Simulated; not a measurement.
# Cu4S3Be, PBE: a self-consistent calculation at fixed positions

Program: an electronic-structure code (development build), plane waves with its own PAW datasets. The cell is a known structure type with other elements put in, then strained and with its atoms displaced. It was generated, and needn't be a real material.

## Input

Lengths are in Å, energies in eV and positions fractional. Keys for the starting density, mixing and convergence are left out.

```yaml
crystal:
  lattice:
    - [3.513285, 0.001284, -0.027347]
    - [0.001284, 3.559283, 0.014689]
    - [-0.066143, 0.035528, 8.707867]
  atoms:
    - { symbol: Cu, position: [0.980925, 0.526138, 0.161426] }
    - { symbol: Cu, position: [0.468462, 0.031689, 0.175963] }
    - { symbol: Cu, position: [0.993306, 0.453465, 0.852861] }
    - { symbol: Cu, position: [0.476009, 0.981948, 0.861591] }
    - { symbol: S, position: [0.53547, 0.476381, 0.015053] }
    - { symbol: S, position: [0.996873, 0.972004, 0.307147] }
    - { symbol: S, position: [0.980821, 0.00283, 0.710878] }
    - { symbol: Be, position: [0.55423, 0.506596, 0.504196] }
kpoints:
  mp_grid: { grid: [5, 5, 2], shift: [0.5, 0.0, 0.5] }
magnetization:
  spin_polarized: false
scf:
  occupations: { method: fermi_dirac }
  lower_state_search: "off"
hamiltonian:
  pseudopotentials: { kind: paw }
  xc: pbe
basis:
  ecutwfc: 420
```

## Result

- Free energy: -29295.3238 eV per cell, -3661.9155 eV per atom (its zero depends on the PAW datasets)
- Energy extrapolated to zero smearing: -29295.2758 eV per cell
- Valence electrons: 96
- k-points at the start of the run: 25
- Spin: not polarised

Electrons near each atom are the smooth valence density's integral over a sphere (radii in Å: Cu 1.40, S 1.32, Be 1.31). The spheres may overlap, only waves up to 11 Å⁻¹ are summed, and the values aren't ionic charges.

| Atom | Electrons |
|---|---|
| Cu 1 | 19.70 |
| Cu 2 | 19.62 |
| Cu 3 | 19.52 |
| Cu 4 | 19.43 |
| S 5 | 6.24 |
| S 6 | 5.89 |
| S 7 | 5.75 |
| Be 8 | 0.99 |

Long-wave Fourier components of the smooth valence density, as its integral over the cell times exp(-iG·r), in electrons:

| h k l | d, Å | Re | Im |
|---|---|---|---|
| 0 0 1 | 8.707 | 41.2 | -3.58 |
| 0 0 2 | 4.353 | -26.3 | 4.06 |
| 0 1 0 | 3.559 | 3.27 | -3.21 |
| 1 0 0 | 3.513 | 3.21 | -1.51 |
| 0 1 1 | 3.304 | -2.44 | -2.46 |
| 0 1 -1 | 3.285 | -6.67 | -1.97 |
| 1 0 -1 | 3.275 | -3.39 | -2.52 |
| 1 0 1 | 3.240 | -3.60 | 0.42 |
| 0 0 3 | 2.902 | -48.2 | 12.2 |
| 0 1 2 | 2.767 | -4.99 | 3.96 |
| 1 0 -2 | 2.755 | -6.42 | 2.19 |
| 0 1 -2 | 2.744 | -8.55 | -2.11 |
| 1 0 2 | 2.714 | -4.25 | 0.53 |
| 1 1 0 | 2.501 | -46.3 | -6.89 |

This state isn't known to be the ground state.
